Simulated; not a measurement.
# AlS8Mo4, r2SCAN: a self-consistent calculation at fixed positions

Program: an electronic-structure code (development build), plane waves with its own PAW datasets. The cell is strained, with displaced atoms. It was generated, and needn't be a real material.

## Input

Lengths are in Å, energies in eV and positions fractional. Keys for the starting density, mixing and convergence are left out.

```yaml
crystal:
  lattice:
    - [0.023673, 5.019738, 5.028029]
    - [4.96289, 0.128169, 4.923534]
    - [5.094292, 5.046645, -0.003233]
  atoms:
    - { symbol: Al, position: [0.998557, 0.024313, 0.984912] }
    - { symbol: S, position: [0.625002, 0.665949, 0.616659] }
    - { symbol: S, position: [0.086602, 0.623895, 0.634376] }
    - { symbol: S, position: [0.648147, 0.602949, 0.126249] }
    - { symbol: S, position: [0.61659, 0.116749, 0.625361] }
    - { symbol: S, position: [0.151959, 0.142818, 0.136818] }
    - { symbol: S, position: [0.559963, 0.17479, 0.122839] }
    - { symbol: S, position: [0.130383, 0.125748, 0.610163] }
    - { symbol: S, position: [0.111203, 0.640464, 0.148631] }
    - { symbol: Mo, position: [0.373897, 0.420498, 0.402626] }
    - { symbol: Mo, position: [0.809184, 0.396316, 0.419742] }
    - { symbol: Mo, position: [0.375619, 0.382871, 0.781146] }
    - { symbol: Mo, position: [0.395571, 0.810505, 0.413354] }
kpoints:
  mp_grid: { grid: [3, 3, 3], shift: [0.5, 0.0, 0.0] }
magnetization:
  spin_polarized: false
scf:
  occupations: { method: fermi_dirac }
  lower_state_search: "off"
hamiltonian:
  pseudopotentials: { kind: paw }
  xc: r2scan
basis:
  ecutwfc: 500
```

## Result

- Free energy: -27667.1827 eV per cell, -2128.2448 eV per atom (its zero depends on the PAW datasets)
- Energy extrapolated to zero smearing: -27667.1013 eV per cell
- Valence electrons: 107
- k-points at the start of the run: 14
- Spin: not polarised

Electrons near each atom are the smooth valence density's integral over a sphere (radii in Å: Al 1.40, S 1.32, Mo 1.40). The spheres may overlap, only waves up to 11 Å⁻¹ are summed, and the values aren't ionic charges.

| Atom | Electrons |
|---|---|
| Al 1 | 2.30 |
| S 2 | 5.49 |
| S 3 | 5.68 |
| S 4 | 5.51 |
| S 5 | 5.76 |
| S 6 | 5.42 |
| S 7 | 5.32 |
| S 8 | 5.51 |
| S 9 | 5.44 |
| Mo 10 | 12.95 |
| Mo 11 | 12.75 |
| Mo 12 | 13.05 |
| Mo 13 | 12.77 |

Long-wave Fourier components of the smooth valence density, as the integral over the cell of the density times exp(-iG·r), in electrons:

| h k l | d, Å | Re | Im |
|---|---|---|---|
| 0 0 1 | 5.819 | -26.7 | -7.80 |
| 1 1 1 | 5.816 | -21.9 | 7.69 |
| 1 0 0 | 5.779 | -20.2 | -13.5 |
| 0 1 0 | 5.619 | -22.4 | -10.2 |
| 0 1 1 | 5.014 | 15.1 | -0.24 |
| 1 1 0 | 4.976 | 6.80 | 0.43 |
| 1 0 1 | 4.966 | 11.8 | 0.81 |
| 1 1 2 | 3.585 | 7.41 | -5.50 |
| 1 0 -1 | 3.571 | 4.60 | 0.94 |
| 2 1 1 | 3.552 | 2.31 | 3.09 |
| 1 2 1 | 3.494 | 3.48 | 8.85 |
| 0 1 -1 | 3.479 | 3.82 | -2.28 |
| 1 -1 0 | 3.474 | 3.58 | -0.95 |
| 0 1 2 | 3.058 | 4.67 | -7.33 |

This state isn't known to be the ground state.
